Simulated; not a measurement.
# Sb4Nd3Pt7, PBE: a self-consistent calculation at fixed positions

Program: an electronic-structure code (development build), plane waves with its own PAW datasets. The cell is disordered. It was generated, and needn't be a real material.

## Input

Lengths are in Å, energies in eV and positions fractional. Keys for the starting density, mixing and convergence are left out.

```yaml
crystal:
  lattice:
    - [6.988875, 0.266479, -1.552343]
    - [-1.193667, 7.020094, 0.48488]
    - [-0.696316, -0.025338, 6.765576]
  atoms:
    - { symbol: Sb, position: [0.209449, 0.209622, 0.355512] }
    - { symbol: Sb, position: [0.426995, 0.000554, 0.216702] }
    - { symbol: Nd, position: [0.821612, 0.240864, 0.934764] }
    - { symbol: Nd, position: [0.248952, 0.214055, 0.811622] }
    - { symbol: Nd, position: [0.48891, 0.561004, 0.416151] }
    - { symbol: Pt, position: [0.335177, 0.884527, 0.564152] }
    - { symbol: Pt, position: [0.468815, 0.610192, 0.841672] }
    - { symbol: Pt, position: [0.218961, 0.686547, 0.005353] }
    - { symbol: Pt, position: [0.782987, 0.894597, 0.580391] }
    - { symbol: Pt, position: [0.69005, 0.821079, 0.154722] }
    - { symbol: Pt, position: [0.840247, 0.6673, 0.901258] }
    - { symbol: Pt, position: [0.887968, 0.521554, 0.283397] }
    - { symbol: Sb, position: [0.056709, 0.891032, 0.194112] }
    - { symbol: Sb, position: [0.718704, 0.233359, 0.457832] }
kpoints:
  mp_grid: { grid: [3, 3, 3], shift: [0.0, 0.0, 0.0] }
magnetization:
  spin_polarized: false
scf:
  occupations: { method: fermi_dirac }
  lower_state_search: "off"
hamiltonian:
  pseudopotentials: { kind: paw }
  xc: pbe
basis:
  ecutwfc: 420
```

## Result

- Free energy: -135587.4230 eV per cell, -9684.8159 eV per atom (its zero depends on the PAW datasets)
- Energy extrapolated to zero smearing: -135586.4403 eV per cell
- Valence electrons: 228
- k-points at the start of the run: 14
- Spin: not polarised

Electrons near each atom are the smooth valence density's integral over a sphere (radii in Å: Sb 1.40, Nd 1.40, Pt 1.40). The spheres may overlap, only waves up to 11 Å⁻¹ are summed, and the values aren't ionic charges.

| Atom | Electrons |
|---|---|
| Sb 1 | 13.41 |
| Sb 2 | 13.54 |
| Nd 3 | 11.51 |
| Nd 4 | 11.53 |
| Nd 5 | 11.61 |
| Pt 6 | 16.99 |
| Pt 7 | 17.07 |
| Pt 8 | 17.07 |
| Pt 9 | 16.96 |
| Pt 10 | 17.20 |
| Pt 11 | 17.23 |
| Pt 12 | 16.96 |
| Sb 13 | 13.60 |
| Sb 14 | 13.37 |

Long-wave Fourier components of the smooth valence density, as its integral over the cell times exp(-iG·r), in electrons:

| h k l | d, Å | Re | Im |
|---|---|---|---|
| 0 1 0 | 7.060 | 9.60 | 40.7 |
| 1 0 0 | 6.747 | -7.79 | 9.84 |
| 0 0 1 | 6.449 | 6.02 | -21.9 |
| 1 0 -1 | 5.604 | 12.3 | 8.05 |
| 1 -1 0 | 5.206 | 4.85 | -3.34 |
| 0 1 1 | 4.856 | -19.9 | 13.6 |
| 1 -1 -1 | 4.711 | 17.8 | -13.8 |
| 0 1 -1 | 4.672 | -18.6 | 34.2 |
| 1 1 0 | 4.605 | -9.55 | -18.5 |
| 1 1 -1 | 4.126 | 3.30 | -11.0 |
| 1 0 1 | 4.076 | 16.5 | -12.6 |
| 1 -1 1 | 3.608 | -17.0 | 10.4 |
| 0 2 0 | 3.530 | -19.4 | -7.93 |
| 2 0 -1 | 3.459 | 21.6 | 8.08 |

This state isn't known to be the ground state.
